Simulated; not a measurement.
# F6KYCs2, PBE: a self-consistent calculation at fixed positions

Program: an electronic-structure code (development build), plane waves with its own PAW datasets. The cell is strained, with displaced atoms. It was generated, and needn't be a real material.

## Input

Lengths are in Å, energies in eV and positions fractional. Keys for the starting density, mixing and convergence are left out.

```yaml
crystal:
  lattice:
    - [0.103969, 4.766495, 4.555799]
    - [4.655119, 0.025912, 4.633856]
    - [4.682762, 4.872196, -0.001731]
  atoms:
    - { symbol: F, position: [0.778446, 0.223629, 0.220123] }
    - { symbol: F, position: [0.241695, 0.777154, 0.223499] }
    - { symbol: F, position: [0.235454, 0.74548, 0.784397] }
    - { symbol: F, position: [0.788523, 0.20379, 0.780369] }
    - { symbol: F, position: [0.214486, 0.217597, 0.766004] }
    - { symbol: F, position: [0.784495, 0.776519, 0.225953] }
    - { symbol: K, position: [0.498691, 0.491361, 0.49991] }
    - { symbol: "Y", position: [0.989035, 0.999297, 0.998771] }
    - { symbol: Cs, position: [0.227361, 0.256255, 0.26091] }
    - { symbol: Cs, position: [0.755212, 0.741345, 0.737553] }
kpoints:
  mp_grid: { grid: [4, 4, 4], shift: [0.0, 0.5, 0.0] }
magnetization:
  spin_polarized: false
scf:
  occupations: { method: fermi_dirac }
  lower_state_search: "off"
hamiltonian:
  pseudopotentials: { kind: paw }
  xc: pbe
basis:
  ecutwfc: 420
```

## Result

- Free energy: -21594.1006 eV per cell, -2159.4101 eV per atom (its zero depends on the PAW datasets)
- Energy extrapolated to zero smearing: -21594.1006 eV per cell
- Valence electrons: 80
- k-points at the start of the run: 32
- Spin: not polarised

Electrons near each atom are the smooth valence density's integral over a sphere (radii in Å: F 0.96, K 1.40, Y 1.40, Cs 1.40). The spheres may overlap, only waves up to 11 Å⁻¹ are summed, and the values aren't ionic charges.

| Atom | Electrons |
|---|---|
| F 1 | 6.74 |
| F 2 | 6.70 |
| F 3 | 6.72 |
| F 4 | 6.75 |
| F 5 | 6.75 |
| F 6 | 6.77 |
| K 7 | 7.90 |
| Y 8 | 9.57 |
| Cs 9 | 6.69 |
| Cs 10 | 6.69 |

Long-wave Fourier components of the smooth valence density, as its integral over the cell times exp(-iG·r), in electrons:

| h k l | d, Å | Re | Im |
|---|---|---|---|
| 1 1 1 | 5.442 | 8.14 | 0.37 |
| 0 0 1 | 5.441 | 6.83 | 0.02 |
| 0 1 0 | 5.403 | 6.83 | 0.01 |
| 1 0 0 | 5.282 | 8.62 | 0.21 |
| 1 0 1 | 4.804 | 17.1 | 0.91 |
| 0 1 1 | 4.615 | 16.9 | 0.48 |
| 1 1 0 | 4.595 | 17.4 | 0.27 |
| 1 1 2 | 3.376 | 8.08 | 2.66 |
| 0 1 -1 | 3.350 | 8.48 | 0.90 |
| 2 1 1 | 3.292 | 8.59 | 3.16 |
| 1 2 1 | 3.284 | 8.19 | -0.42 |
| 1 -1 0 | 3.282 | 7.98 | 3.54 |
| 1 0 -1 | 3.229 | 7.71 | 0.33 |
| 1 0 2 | 2.906 | -1.49 | 0.87 |

This state isn't known to be the ground state.
